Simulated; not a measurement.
# Fe4Ga4O8NaPb3, PBE: a self-consistent calculation at fixed positions

Program: an electronic-structure code (development build), plane waves with its own PAW datasets. The cell is a stack of two films. It was generated, and needn't be a real material.

## Input

Lengths are in Å, energies in eV and positions fractional. Keys for the starting density, mixing and convergence are left out.

```yaml
crystal:
  lattice:
    - [6.695022, 0.071258, -0.097861]
    - [-0.052891, -5.333546, -0.112947]
    - [-0.13258, 0.206155, 9.306469]
  atoms:
    - { symbol: Fe, position: [0.896715, 0.186259, 0.473192] }
    - { symbol: Fe, position: [0.657225, 0.284493, 0.182242] }
    - { symbol: Fe, position: [0.400588, 0.787668, 0.190053] }
    - { symbol: Fe, position: [0.15198, 0.68139, 0.476233] }
    - { symbol: Ga, position: [0.901641, 0.806364, 0.190892] }
    - { symbol: Ga, position: [0.641405, 0.670484, 0.476218] }
    - { symbol: Ga, position: [0.400284, 0.173694, 0.473194] }
    - { symbol: Ga, position: [0.156197, 0.300206, 0.189422] }
    - { symbol: O, position: [0.943434, 0.116301, 0.148503] }
    - { symbol: O, position: [0.6036, 0.3588, 0.430677] }
    - { symbol: O, position: [0.446358, 0.871934, 0.433423] }
    - { symbol: O, position: [0.104305, 0.6143, 0.1445] }
    - { symbol: O, position: [0.861503, 0.788629, 0.381485] }
    - { symbol: O, position: [0.692419, 0.703541, 0.101087] }
    - { symbol: O, position: [0.347509, 0.196595, 0.099527] }
    - { symbol: O, position: [0.18087, 0.296128, 0.386391] }
    - { symbol: Na, position: [0.5633, 0.643243, 0.719393] }
    - { symbol: Pb, position: [0.053639, 0.621912, 0.729178] }
    - { symbol: Pb, position: [0.789953, 0.11953, 0.900277] }
    - { symbol: Pb, position: [0.304536, 0.129835, 0.894718] }
kpoints:
  mp_grid: { grid: [3, 4, 2], shift: [0.0, 0.0, 0.5] }
magnetization:
  spin_polarized: false
scf:
  occupations: { method: fermi_dirac }
  lower_state_search: "off"
hamiltonian:
  pseudopotentials: { kind: paw }
  xc: pbe
basis:
  ecutwfc: 420
```

## Result

- Free energy: -74781.4867 eV per cell, -3739.0743 eV per atom (its zero depends on the PAW datasets)
- Energy extrapolated to zero smearing: -74780.9882 eV per cell
- Valence electrons: 215
- k-points at the start of the run: 12
- Spin: not polarised

Electrons near each atom are the smooth valence density's integral over a sphere (radii in Å: Fe 1.40, Ga 1.40, O 0.95, Na 1.40, Pb 1.40). The spheres may overlap, only waves up to 11 Å⁻¹ are summed, and the values aren't ionic charges.

| Atom | Electrons |
|---|---|
| Fe 1 | 15.13 |
| Fe 2 | 15.18 |
| Fe 3 | 15.15 |
| Fe 4 | 15.37 |
| Ga 5 | 14.47 |
| Ga 6 | 13.61 |
| Ga 7 | 13.82 |
| Ga 8 | 14.52 |
| O 9 | 5.87 |
| O 10 | 5.85 |
| O 11 | 5.86 |
| O 12 | 5.79 |
| O 13 | 5.74 |
| O 14 | 5.67 |
| O 15 | 5.91 |
| O 16 | 5.76 |
| Na 17 | 8.40 |
| Pb 18 | 12.02 |
| Pb 19 | 11.92 |
| Pb 20 | 12.22 |

Long-wave Fourier components of the smooth valence density, as its integral over the cell times exp(-iG·r), in electrons:

| h k l | d, Å | Re | Im |
|---|---|---|---|
| 0 0 1 | 9.297 | -19.1 | -51.8 |
| 1 0 0 | 6.692 | 2.97 | -0.64 |
| 1 0 -1 | 5.509 | -0.66 | -0.20 |
| 1 0 1 | 5.357 | 0.96 | 2.02 |
| 0 1 0 | 5.329 | 3.05 | -2.27 |
| 0 1 -1 | 4.713 | 19.0 | -9.97 |
| 0 0 2 | 4.649 | 9.00 | -6.77 |
| 0 1 1 | 4.538 | 9.55 | -17.9 |
| 1 -1 0 | 4.213 | -1.85 | 1.50 |
| 1 1 0 | 4.126 | -4.41 | 3.99 |
| 1 0 -2 | 3.872 | -6.63 | 3.17 |
| 1 -1 1 | 3.861 | 7.62 | -5.06 |
| 1 1 -1 | 3.846 | -4.24 | 4.04 |
| 1 -1 -1 | 3.814 | 1.26 | 3.36 |

This state isn't known to be the ground state.
